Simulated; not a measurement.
# Ga20Ba5, a composed functional: a self-consistent calculation at fixed positions

Program: an electronic-structure code (development build), plane waves with its own PAW datasets. The cell is a slab in vacuum. It was generated, and needn't be a real material.

## Input

Lengths are in Å, energies in eV and positions fractional. Keys for the starting density, mixing and convergence are left out.

```yaml
crystal:
  lattice:
    - [4.734556, 0.0, 0.0]
    - [2.169568, -5.918307, 0.0]
    - [0.0, 0.0, 37.7016161]
  atoms:
    - { symbol: Ga, position: [0.755917, 0.35401, 0.26544353] }
    - { symbol: Ga, position: [0.938589, 0.121772, 0.38190374] }
    - { symbol: Ga, position: [0.873128, 0.955143, 0.49062055] }
    - { symbol: Ga, position: [0.079971, 0.66564, 0.60556292] }
    - { symbol: Ga, position: [0.226991, 0.352406, 0.706383] }
    - { symbol: Ga, position: [0.369659, 0.256283, 0.31847811] }
    - { symbol: Ga, position: [0.48544, 0.898102, 0.43338621] }
    - { symbol: Ga, position: [0.585195, 0.764752, 0.54550018] }
    - { symbol: Ga, position: [0.663898, 0.487542, 0.65709079] }
    - { symbol: Ga, position: [0.694677, 0.184208, 0.77454547] }
    - { symbol: Ga, position: [0.320981, 0.162844, 0.23740797] }
    - { symbol: Ga, position: [0.547459, 0.893866, 0.36706794] }
    - { symbol: Ga, position: [0.598927, 0.612817, 0.47686317] }
    - { symbol: Ga, position: [0.656513, 0.450959, 0.58445959] }
    - { symbol: Ga, position: [0.877543, 0.125513, 0.70603181] }
    - { symbol: Ga, position: [0.628886, 0.773774, 0.22545453] }
    - { symbol: Ga, position: [0.701548, 0.47666, 0.33167786] }
    - { symbol: Ga, position: [0.810424, 0.221783, 0.44500559] }
    - { symbol: Ga, position: [0.943143, 0.969606, 0.55915734] }
    - { symbol: Ga, position: [0.87655, 0.80286, 0.67444748] }
    - { symbol: Ba, position: [0.049923, 0.792556, 0.28745226] }
    - { symbol: Ba, position: [0.134299, 0.614258, 0.40981338] }
    - { symbol: Ba, position: [0.21597, 0.318573, 0.52296466] }
    - { symbol: Ba, position: [0.339048, 0.085942, 0.62759135] }
    - { symbol: Ba, position: [0.454056, 0.787878, 0.74052163] }
kpoints:
  mp_grid: { grid: [4, 3, 1], shift: [0.0, 0.5, 0.0] }
magnetization:
  spin_polarized: false
scf:
  occupations: { method: fermi_dirac, width: 0.09 }
  lower_state_search: "off"
hamiltonian:
  pseudopotentials: { kind: paw }
  xc: { exchange: r2scan, correlation: pbesol }
efield:
  axis: 3
  dipole_correction: true
basis:
  ecutwfc: 500
```

## Result

- Free energy: -105783.9286 eV per cell, -4231.3571 eV per atom (its zero depends on the PAW datasets)
- Energy extrapolated to zero smearing: -105783.8003 eV per cell
- Valence electrons: 310
- k-points at the start of the run: 7
- Spin: not polarised

Electrons near each atom are the smooth valence density's integral over a sphere (radii in Å: Ga 1.40, Ba 1.40). The spheres may overlap, only waves up to 11 Å⁻¹ are summed, and the values aren't ionic charges.

| Atom | Electrons |
|---|---|
| Ga 1 | 11.86 |
| Ga 2 | 11.92 |
| Ga 3 | 11.98 |
| Ga 4 | 11.97 |
| Ga 5 | 11.86 |
| Ga 6 | 11.85 |
| Ga 7 | 12.11 |
| Ga 8 | 12.07 |
| Ga 9 | 11.89 |
| Ga 10 | 11.67 |
| Ga 11 | 11.82 |
| Ga 12 | 11.98 |
| Ga 13 | 12.08 |
| Ga 14 | 12.04 |
| Ga 15 | 12.15 |
| Ga 16 | 11.78 |
| Ga 17 | 11.99 |
| Ga 18 | 12.12 |
| Ga 19 | 12.11 |
| Ga 20 | 12.08 |
| Ba 21 | 7.37 |
| Ba 22 | 7.45 |
| Ba 23 | 7.38 |
| Ba 24 | 7.40 |
| Ba 25 | 7.37 |

Long-wave Fourier components of the smooth valence density, as the integral over the cell of the density times exp(-iG·r), in electrons:

| h k l | d, Å | Re | Im |
|---|---|---|---|
| 0 0 1 | 37.702 | -170 | -5.89 |
| 0 0 2 | 18.851 | -31.3 | -5.79 |
| 0 0 3 | 12.567 | 40.3 | 7.55 |
| 0 0 4 | 9.425 | 28.9 | 10.2 |
| 0 0 5 | 7.540 | -10.7 | -9.49 |
| 0 0 6 | 6.284 | -23.0 | -14.2 |
| 0 1 0 | 5.918 | 14.9 | -5.14 |
| 0 1 1 | 5.847 | -11.3 | -19.2 |
| 0 1 -1 | 5.847 | -3.93 | -9.04 |
| 0 1 2 | 5.647 | 25.4 | 52.5 |
| 0 1 -2 | 5.647 | -12.3 | 18.1 |
| 0 0 7 | 5.386 | 5.68 | 12.0 |
| 0 1 3 | 5.354 | -34.3 | -42.3 |
| 0 1 -3 | 5.354 | -4.71 | 8.69 |

This state isn't known to be the ground state.
